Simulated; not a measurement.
# Hg2Lu2, LDA: a self-consistent calculation at fixed positions

Program: an electronic-structure code (development build), plane waves with its own PAW datasets. The cell is disordered. It was generated, and needn't be a real material.

## Input

Lengths are in Å, energies in eV and positions fractional. Keys for the starting density, mixing and convergence are left out.

```yaml
crystal:
  lattice:
    - [4.753194, -0.295853, 0.120138]
    - [-0.063094, 4.667014, -0.214085]
    - [0.108225, -0.147531, 4.810078]
  atoms:
    - { symbol: Hg, position: [0.31663, 0.755681, 0.774793] }
    - { symbol: Hg, position: [0.683278, 0.33382, 0.726626] }
    - { symbol: Lu, position: [0.300004, 0.335409, 0.232345] }
    - { symbol: Lu, position: [0.82378, 0.81597, 0.362789] }
kpoints:
  mp_grid: { grid: [4, 4, 4], shift: [0.0, 0.0, 0.5] }
magnetization:
  spin_polarized: false
scf:
  occupations: { method: fermi_dirac, width: 0.062 }
  lower_state_search: "off"
hamiltonian:
  pseudopotentials: { kind: paw }
  xc: lda
basis:
  ecutwfc: 420
```

## Result

- Free energy: -56031.4152 eV per cell, -14007.8538 eV per atom (its zero depends on the PAW datasets)
- Energy extrapolated to zero smearing: -56031.3970 eV per cell
- Valence electrons: 90
- k-points at the start of the run: 32
- Spin: not polarised

Electrons near each atom are the smooth valence density's integral over a sphere (radii in Å: Hg 1.40, Lu 1.40). The spheres may overlap, only waves up to 11 Å⁻¹ are summed, and the values aren't ionic charges.

| Atom | Electrons |
|---|---|
| Hg 1 | 18.68 |
| Hg 2 | 18.72 |
| Lu 3 | 22.83 |
| Lu 4 | 22.83 |

Long-wave Fourier components of the smooth valence density, as its integral over the cell times exp(-iG·r), in electrons:

| h k l | d, Å | Re | Im |
|---|---|---|---|
| 0 0 1 | 4.795 | -11.2 | -4.36 |
| 1 0 0 | 4.745 | -10.4 | -1.20 |
| 0 1 0 | 4.646 | -9.84 | 3.35 |
| 0 1 -1 | 3.466 | 0.00 | -6.20 |
| 1 0 1 | 3.449 | -11.0 | -28.2 |
| 1 -1 0 | 3.448 | 15.3 | -2.91 |
| 1 0 -1 | 3.301 | -1.10 | -4.76 |
| 0 1 1 | 3.221 | -9.19 | -11.0 |
| 1 1 0 | 3.205 | 2.01 | 19.8 |
| 1 -1 1 | 2.921 | -1.52 | -44.2 |
| 1 -1 -1 | 2.692 | -17.1 | 47.3 |
| 1 1 -1 | 2.690 | -21.9 | -46.5 |
| 1 1 1 | 2.639 | 32.3 | 31.5 |
| 0 0 2 | 2.397 | -35.4 | 11.5 |

This state isn't known to be the ground state.
